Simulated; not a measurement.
# O4Se4TbGd4, r2SCAN: a self-consistent calculation at fixed positions

Program: an electronic-structure code (development build), plane waves with its own PAW datasets. The cell is disordered. It was generated, and needn't be a real material.

## Input

Lengths are in Å, energies in eV and positions fractional. Keys for the starting density, mixing and convergence are left out.

```yaml
crystal:
  lattice:
    - [7.743137, 0.054769, -0.861668]
    - [0.507833, 6.081433, -0.125992]
    - [-0.315815, 0.215173, 6.530946]
  atoms:
    - { symbol: O, position: [0.471241, 0.41917, 0.856939] }
    - { symbol: O, position: [0.48274, 0.114441, 0.727682] }
    - { symbol: Se, position: [0.995992, 0.617419, 0.172496] }
    - { symbol: Se, position: [0.252162, 0.622881, 0.967587] }
    - { symbol: Se, position: [0.711345, 0.002107, 0.969408] }
    - { symbol: Se, position: [0.536726, 0.798281, 0.568594] }
    - { symbol: Tb, position: [0.563572, 0.231871, 0.325927] }
    - { symbol: Gd, position: [0.110729, 0.072446, 0.106339] }
    - { symbol: Gd, position: [0.94753, 0.91539, 0.588041] }
    - { symbol: O, position: [0.820153, 0.506699, 0.37905] }
    - { symbol: O, position: [0.42481, 0.98019, 0.980043] }
    - { symbol: Gd, position: [0.191347, 0.376207, 0.562589] }
    - { symbol: Gd, position: [0.801196, 0.431538, 0.781618] }
kpoints:
  mp_grid: { grid: [3, 3, 3], shift: [0.5, 0.5, 0.0] }
magnetization:
  spin_polarized: false
scf:
  occupations: { method: fermi_dirac }
  lower_state_search: standard
hamiltonian:
  pseudopotentials: { kind: paw }
  xc: r2scan
basis:
  ecutwfc: 500
```

## Result

- Free energy: -71490.0364 eV per cell, -5499.2336 eV per atom (its zero depends on the PAW datasets)
- Energy extrapolated to zero smearing: -71489.7136 eV per cell
- Valence electrons: 179
- k-points at the start of the run: 14
- Spin: not polarised

Electrons near each atom are the smooth valence density's integral over a sphere (radii in Å: O 0.95, Se 1.40, Tb 1.40, Gd 1.40). The spheres may overlap, only waves up to 11 Å⁻¹ are summed, and the values aren't ionic charges.

| Atom | Electrons |
|---|---|
| O 1 | 5.45 |
| O 2 | 5.40 |
| Se 3 | 15.07 |
| Se 4 | 14.91 |
| Se 5 | 14.91 |
| Se 6 | 14.88 |
| Tb 7 | 16.65 |
| Gd 8 | 15.80 |
| Gd 9 | 15.79 |
| O 10 | 5.49 |
| O 11 | 5.40 |
| Gd 12 | 15.79 |
| Gd 13 | 15.78 |

Long-wave Fourier components of the smooth valence density, as its integral over the cell times exp(-iG·r), in electrons:

| h k l | d, Å | Re | Im |
|---|---|---|---|
| 1 0 0 | 7.659 | 5.20 | 6.16 |
| 0 0 1 | 6.458 | 6.63 | 10.8 |
| 0 1 0 | 6.076 | 0.94 | -4.35 |
| 1 0 -1 | 5.378 | 12.7 | 2.26 |
| 1 1 0 | 4.995 | -10.2 | 22.7 |
| 1 0 1 | 4.589 | -0.69 | -19.2 |
| 1 -1 0 | 4.555 | -13.1 | -1.80 |
| 0 1 1 | 4.477 | 1.99 | 1.43 |
| 0 1 -1 | 4.375 | 11.0 | 7.82 |
| 1 1 -1 | 4.125 | 5.04 | 3.97 |
| 1 -1 -1 | 3.936 | 2.78 | -5.80 |
| 2 0 0 | 3.829 | 11.8 | -14.7 |
| 1 1 1 | 3.798 | 23.2 | 7.88 |
| 2 0 -1 | 3.552 | -3.29 | 16.7 |

This state isn't known to be the ground state.
